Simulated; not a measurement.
# Co2Sb2, r2SCAN: a self-consistent calculation at fixed positions

Program: an electronic-structure code (development build), plane waves with its own PAW datasets. The cell matches entry 9008885 of the Crystallography Open Database, at 0.992 times its volume per atom.

## Input

Lengths are in Å, energies in eV and positions fractional. Keys for the starting density, mixing and convergence are left out.

```yaml
crystal:
  lattice:
    - [1.92804, 3.339459, 0.0]
    - [-1.92804, 3.339459, 0.0]
    - [0.0, 0.0, 5.174688]
  atoms:
    - { symbol: Co, position: [0.0, 0.0, 0.0] }
    - { symbol: Co, position: [0.0, 0.0, 0.5] }
    - { symbol: Sb, position: [0.33333, 0.33334, 0.25] }
    - { symbol: Sb, position: [0.66666, 0.66667, 0.75] }
kpoints:
  mp_grid: { grid: [5, 5, 4], shift: [0.0, 0.0, 0.0] }
magnetization:
  spin_polarized: true
  magnetic_field: -40.84
scf:
  occupations: { method: cold, width: 0.249 }
hamiltonian:
  pseudopotentials: { kind: paw }
  xc: r2scan
basis:
  ecutwfc: 500
```

## Result

- Free energy: -23261.4373 eV per cell, -5815.3593 eV per atom (its zero depends on the PAW datasets)
- Energy extrapolated to zero smearing: -23261.4356 eV per cell
- Valence electrons: 64
- k-points at the start of the run: 15
- Spin: collinear
- Total spin moment of the cell: about 0.0 μB

Electrons near each atom are the smooth valence density's integral over a sphere (radii in Å: Co 1.39, Sb 1.40). The spheres may overlap, only waves up to 11 Å⁻¹ are summed, and the values aren't ionic charges. The spin moments are the program's own, from other spheres that don't overlap.

| Atom | Electrons | Spin moment, μB |
|---|---|---|
| Co 1 | 17.08 | -0.02 |
| Co 2 | 17.08 | -0.02 |
| Sb 3 | 13.34 | 0.00 |
| Sb 4 | 13.34 | 0.00 |

Long-wave Fourier components of the smooth valence density, as its integral over the cell times exp(-iG·r), in electrons:

| h k l | d, Å | Re | Im |
|---|---|---|---|
| 1 1 0 | 3.340 | 17.0 | 0.00 |
| 0 1 0 | 3.340 | 17.0 | 0.00 |
| 1 0 0 | 3.340 | 17.0 | 0.00 |
| 0 1 1 | 2.806 | -14.5 | 0.00 |
| 0 1 -1 | 2.806 | 14.5 | 0.00 |
| 1 0 1 | 2.806 | -14.5 | 0.00 |
| 1 0 -1 | 2.806 | 14.5 | 0.00 |
| 1 1 1 | 2.806 | 14.5 | 0.00 |
| 1 1 -1 | 2.806 | -14.5 | 0.00 |
| 0 0 2 | 2.587 | 7.73 | 0.00 |
| 0 1 2 | 2.045 | 25.5 | 0.00 |
| 0 1 -2 | 2.045 | 25.5 | 0.00 |
| 1 0 2 | 2.045 | 25.5 | 0.00 |
| 1 0 -2 | 2.045 | 25.5 | 0.00 |

This state isn't known to be the ground state.
